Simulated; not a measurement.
# F6Cs2CuSe, r2SCAN: a self-consistent calculation at fixed positions

Program: an electronic-structure code (development build), plane waves with its own PAW datasets. The cell is a crystal's, with a point defect. It was generated, and needn't be a real material.

## Input

Lengths are in Å, energies in eV and positions fractional. Keys for the starting density, mixing and convergence are left out.

```yaml
crystal:
  lattice:
    - [-3.249576, 3.422815, 4.992556]
    - [3.319967, -3.214979, 4.895302]
    - [3.302736, 3.268138, -4.845494]
  atoms:
    - { symbol: F, position: [0.194354, 0.199222, 0.989889] }
    - { symbol: F, position: [0.811622, 0.818133, 0.032274] }
    - { symbol: F, position: [0.194269, 0.18801, 0.387388] }
    - { symbol: F, position: [0.192738, 0.790954, 0.00064] }
    - { symbol: F, position: [0.786662, 0.799056, 0.609968] }
    - { symbol: F, position: [0.811331, 0.191249, 0.008991] }
    - { symbol: Cs, position: [0.754062, 0.214367, 0.484861] }
    - { symbol: Cs, position: [0.267874, 0.752646, 0.513528] }
    - { symbol: Cu, position: [0.991379, 0.999057, 0.997805] }
    - { symbol: Se, position: [0.548754, 0.49328, 0.013641] }
kpoints:
  mp_grid: { grid: [3, 3, 4], shift: [0.0, 0.5, 0.5] }
magnetization:
  spin_polarized: false
scf:
  occupations: { method: fermi_dirac, width: 0.0666 }
  lower_state_search: "off"
hamiltonian:
  pseudopotentials: { kind: paw }
  xc: r2scan
total_charge: -2
basis:
  ecutwfc: 500
```

## Result

- Free energy: -28333.2348 eV per cell, -2833.3235 eV per atom (its zero depends on the PAW datasets)
- Energy extrapolated to zero smearing: -28333.1971 eV per cell
- Valence electrons: 97
- k-points at the start of the run: 18
- Spin: not polarised

Electrons near each atom are the smooth valence density's integral over a sphere (radii in Å: F 0.96, Cs 1.40, Cu 1.40, Se 1.40). The spheres may overlap, only waves up to 11 Å⁻¹ are summed, and the values aren't ionic charges.

| Atom | Electrons |
|---|---|
| F 1 | 6.71 |
| F 2 | 6.72 |
| F 3 | 6.73 |
| F 4 | 6.72 |
| F 5 | 6.73 |
| F 6 | 6.77 |
| Cs 7 | 6.70 |
| Cs 8 | 6.71 |
| Cu 9 | 20.06 |
| Se 10 | 14.80 |

Long-wave Fourier components of the smooth valence density, as its integral over the cell times exp(-iG·r), in electrons:

| h k l | d, Å | Re | Im |
|---|---|---|---|
| 1 0 0 | 5.651 | 16.5 | 5.27 |
| 0 1 0 | 5.537 | 17.9 | -0.19 |
| 1 0 -1 | 5.465 | 15.6 | 4.28 |
| 0 1 -1 | 5.430 | 14.8 | -1.35 |
| 1 1 -1 | 4.940 | 34.2 | 0.20 |
| 0 0 1 | 4.742 | 35.2 | -2.36 |
| 1 -1 0 | 4.669 | 34.6 | -0.60 |
| 1 1 0 | 3.492 | 27.9 | -1.73 |
| 2 0 -1 | 3.427 | 25.7 | -4.66 |
| 0 2 -1 | 3.360 | 26.5 | 3.33 |
| 1 1 -2 | 3.354 | 26.5 | -0.60 |
| 1 -1 1 | 3.343 | 26.2 | -4.97 |
| 1 -1 -1 | 3.311 | 26.9 | -2.28 |
| 2 1 -1 | 3.006 | 2.99 | 7.30 |

This state isn't known to be the ground state.
